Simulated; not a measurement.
# Zr7Te8, PBE: a self-consistent calculation at fixed positions

Program: an electronic-structure code (development build), plane waves with its own PAW datasets. The cell is a crystal's, with a point defect. It was generated, and needn't be a real material.

## Input

Lengths are in Å, energies in eV and positions fractional. Keys for the starting density, mixing and convergence are left out.

```yaml
crystal:
  lattice:
    - [5.858412, 3.419235, -0.017911]
    - [-3.951372, 6.917737, 0.045074]
    - [-0.034007, 0.024125, 6.728664]
  atoms:
    - { symbol: Zr, position: [0.012502, 0.501296, 0.015227] }
    - { symbol: Zr, position: [0.49187, 0.248118, 0.995536] }
    - { symbol: Zr, position: [0.498228, 0.758119, 0.992152] }
    - { symbol: Zr, position: [0.005992, 0.995732, 0.502586] }
    - { symbol: Zr, position: [0.993001, 0.504998, 0.494207] }
    - { symbol: Zr, position: [0.503591, 0.250361, 0.499193] }
    - { symbol: Zr, position: [0.504898, 0.751911, 0.524501] }
    - { symbol: Te, position: [0.180323, 0.255869, 0.24189] }
    - { symbol: Te, position: [0.160195, 0.741256, 0.242424] }
    - { symbol: Te, position: [0.687743, 0.995087, 0.2482] }
    - { symbol: Te, position: [0.674978, 0.492998, 0.246837] }
    - { symbol: Te, position: [0.351696, 0.007371, 0.738352] }
    - { symbol: Te, position: [0.321678, 0.489791, 0.744668] }
    - { symbol: Te, position: [0.827462, 0.25675, 0.772329] }
    - { symbol: Te, position: [0.828862, 0.759084, 0.749371] }
kpoints:
  mp_grid: { grid: [3, 3, 3], shift: [0.5, 0.0, 0.5] }
magnetization:
  spin_polarized: false
scf:
  occupations: { method: fermi_dirac }
  lower_state_search: "off"
hamiltonian:
  pseudopotentials: { kind: paw }
  xc: pbe
basis:
  ecutwfc: 420
```

## Result

- Free energy: -85136.0057 eV per cell, -5675.7337 eV per atom (its zero depends on the PAW datasets)
- Energy extrapolated to zero smearing: -85135.7990 eV per cell
- Valence electrons: 212
- k-points at the start of the run: 14
- Spin: not polarised

Electrons near each atom are the smooth valence density's integral over a sphere (radii in Å: Zr 1.40, Te 1.40). The spheres may overlap, only waves up to 11 Å⁻¹ are summed, and the values aren't ionic charges.

| Atom | Electrons |
|---|---|
| Zr 1 | 10.32 |
| Zr 2 | 10.28 |
| Zr 3 | 10.17 |
| Zr 4 | 10.13 |
| Zr 5 | 10.22 |
| Zr 6 | 10.24 |
| Zr 7 | 10.22 |
| Te 8 | 14.42 |
| Te 9 | 14.39 |
| Te 10 | 14.32 |
| Te 11 | 14.42 |
| Te 12 | 14.47 |
| Te 13 | 14.45 |
| Te 14 | 14.34 |
| Te 15 | 14.41 |

Long-wave Fourier components of the smooth valence density, as the integral over the cell of the density times exp(-iG·r), in electrons:

| h k l | d, Å | Re | Im |
|---|---|---|---|
| 0 1 0 | 7.966 | -11.0 | -1.14 |
| 1 0 0 | 6.783 | -9.71 | 0.96 |
| 0 0 1 | 6.728 | -7.83 | 0.98 |
| 1 1 0 | 5.188 | -13.8 | 5.91 |
| 0 1 1 | 5.169 | -9.89 | 0.54 |
| 1 -1 0 | 5.141 | -9.16 | -0.10 |
| 0 1 -1 | 5.112 | -8.83 | -5.01 |
| 1 0 -1 | 4.790 | -6.92 | 5.87 |
| 1 0 1 | 4.764 | -6.85 | -5.62 |
| 1 1 1 | 4.115 | -4.53 | -1.32 |
| 1 -1 -1 | 4.107 | -7.24 | 3.12 |
| 1 1 -1 | 4.102 | -8.93 | 1.79 |
| 1 -1 1 | 4.063 | -11.0 | 2.43 |
| 0 2 0 | 3.983 | -7.76 | 4.68 |

This state isn't known to be the ground state.
